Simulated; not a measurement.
# CeSb, a composed functional: a self-consistent calculation at fixed positions

Program: an electronic-structure code (development build), plane waves with its own PAW datasets. The cell is a known structure type with other elements put in, at an estimated volume. It was generated, and needn't be a real material.

## Input

Lengths are in Å, energies in eV and positions fractional. Keys for the starting density, mixing and convergence are left out.

```yaml
crystal:
  lattice:
    - [0.0, 3.181368, 3.181368]
    - [3.181368, 0.0, 3.181368]
    - [3.181368, 3.181368, 0.0]
  atoms:
    - { symbol: Ce, position: [0.0, 0.0, 0.0] }
    - { symbol: Sb, position: [0.5, 0.5, 0.5] }
kpoints:
  mp_grid: { grid: [5, 5, 5], shift: [0.0, 0.0, 0.0] }
magnetization:
  spin_polarized: false
scf:
  occupations: { method: fermi_dirac, width: 0.0819 }
  lower_state_search: "off"
hamiltonian:
  pseudopotentials: { kind: paw }
  xc: { exchange: { pbe: 0.25, rpbe: 0.75 }, correlation: lyp }
basis:
  ecutwfc: 420
```

## Result

- Free energy: -13066.2376 eV per cell, -6533.1188 eV per atom (its zero depends on the PAW datasets)
- Energy extrapolated to zero smearing: -13066.1373 eV per cell
- Valence electrons: 27
- k-points at the start of the run: 10
- Spin: not polarised

Electrons near each atom are the smooth valence density's integral over a sphere (radii in Å: Ce 1.40, Sb 1.40). The spheres may overlap, only waves up to 11 Å⁻¹ are summed, and the values aren't ionic charges.

| Atom | Electrons |
|---|---|
| Ce 1 | 9.31 |
| Sb 2 | 13.34 |

Long-wave Fourier components of the smooth valence density, as its integral over the cell times exp(-iG·r), in electrons:

| h k l | d, Å | Re | Im |
|---|---|---|---|
| 0 0 1 | 3.674 | -4.33 | 0.00 |
| 0 1 0 | 3.674 | -4.33 | 0.00 |
| 1 0 0 | 3.674 | -4.33 | 0.00 |
| 1 1 1 | 3.674 | -4.33 | 0.00 |
| 0 1 1 | 3.181 | 14.4 | 0.00 |
| 1 0 1 | 3.181 | 14.4 | 0.00 |
| 1 1 0 | 3.181 | 14.4 | 0.00 |
| 0 1 -1 | 2.250 | 9.07 | 0.00 |
| 1 0 -1 | 2.250 | 9.07 | 0.00 |
| 1 1 2 | 2.250 | 9.07 | 0.00 |
| 1 -1 0 | 2.250 | 9.07 | 0.00 |
| 1 2 1 | 2.250 | 9.07 | 0.00 |
| 2 1 1 | 2.250 | 9.07 | 0.00 |
| 0 1 2 | 1.918 | -4.18 | 0.00 |

This state isn't known to be the ground state.
